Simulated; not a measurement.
# Au4La4, HSE06: a self-consistent calculation at fixed positions

Program: an electronic-structure code (development build), plane waves with its own PAW datasets. The cell is a known structure type with other elements put in, at an estimated volume. It was generated, and needn't be a real material.

## Input

Lengths are in Å, energies in eV and positions fractional. Keys for the starting density, mixing and convergence are left out.

```yaml
crystal:
  lattice:
    - [6.074369, 0.0, 0.0]
    - [-0.303304, 6.223684, 0.0]
    - [-1.338555, -1.869836, 6.087753]
  atoms:
    - { symbol: Au, position: [0.198, 0.101, 0.286] }
    - { symbol: Au, position: [0.802, 0.899, 0.714] }
    - { symbol: La, position: [0.675, 0.794, 0.166] }
    - { symbol: La, position: [0.325, 0.206, 0.834] }
    - { symbol: Au, position: [0.877, 0.303, 0.049] }
    - { symbol: Au, position: [0.123, 0.697, 0.951] }
    - { symbol: La, position: [0.281, 0.653, 0.489] }
    - { symbol: La, position: [0.719, 0.347, 0.511] }
kpoints:
  mp_grid: { grid: [2, 2, 2], shift: [0, 0, 0] }
magnetization:
  spin_polarized: false
scf:
  occupations: { method: fermi_dirac, width: 0.0224 }
hamiltonian:
  pseudopotentials: { kind: paw }
  xc: hse06
basis:
  ecutwfc: 420
```

## Result

The hybrid ran on the mesh above. Its free energy and density were then corrected to a 3×3×3 mesh, by adding the change that a PBE run showed between the two meshes.

- Free energy: -77631.9355 eV per cell, -9703.9919 eV per atom (its zero depends on the PAW datasets)
- Valence electrons: 120
- k-points at the start of the run: 8
- Spin: not polarised

Electrons near each atom are the smooth valence density's integral over a sphere (radii in Å: Au 1.40, La 1.40). The spheres may overlap, only waves up to 11 Å⁻¹ are summed, and the values aren't ionic charges.

| Atom | Electrons |
|---|---|
| Au 1 | 17.86 |
| Au 2 | 17.86 |
| La 3 | 8.08 |
| La 4 | 8.08 |
| Au 5 | 17.86 |
| Au 6 | 17.86 |
| La 7 | 8.14 |
| La 8 | 8.14 |

Long-wave Fourier components of the smooth valence density, as its integral over the cell times exp(-iG·r), in electrons:

| h k l | d, Å | Re | Im |
|---|---|---|---|
| 0 0 1 | 6.088 | 16.3 | 0.00 |
| 0 1 0 | 5.949 | 11.0 | 0.00 |
| 1 0 0 | 5.907 | 24.1 | 0.00 |
| 0 1 -1 | 5.062 | 9.22 | 0.00 |
| 1 0 -1 | 4.826 | 31.1 | 0.00 |
| 1 -1 0 | 4.449 | -1.65 | 0.00 |
| 1 1 -1 | 4.037 | 33.6 | 0.00 |
| 1 1 0 | 3.974 | 2.78 | 0.00 |
| 1 0 1 | 3.825 | 4.52 | 0.00 |
| 0 1 1 | 3.741 | -20.5 | 0.00 |
| 1 -1 1 | 3.676 | -22.2 | 0.00 |
| 1 -1 -1 | 3.513 | -12.1 | 0.00 |
| 0 1 -2 | 3.104 | -28.7 | 0.00 |
| 0 2 -1 | 3.049 | -5.58 | 0.00 |

This state isn't known to be the ground state.
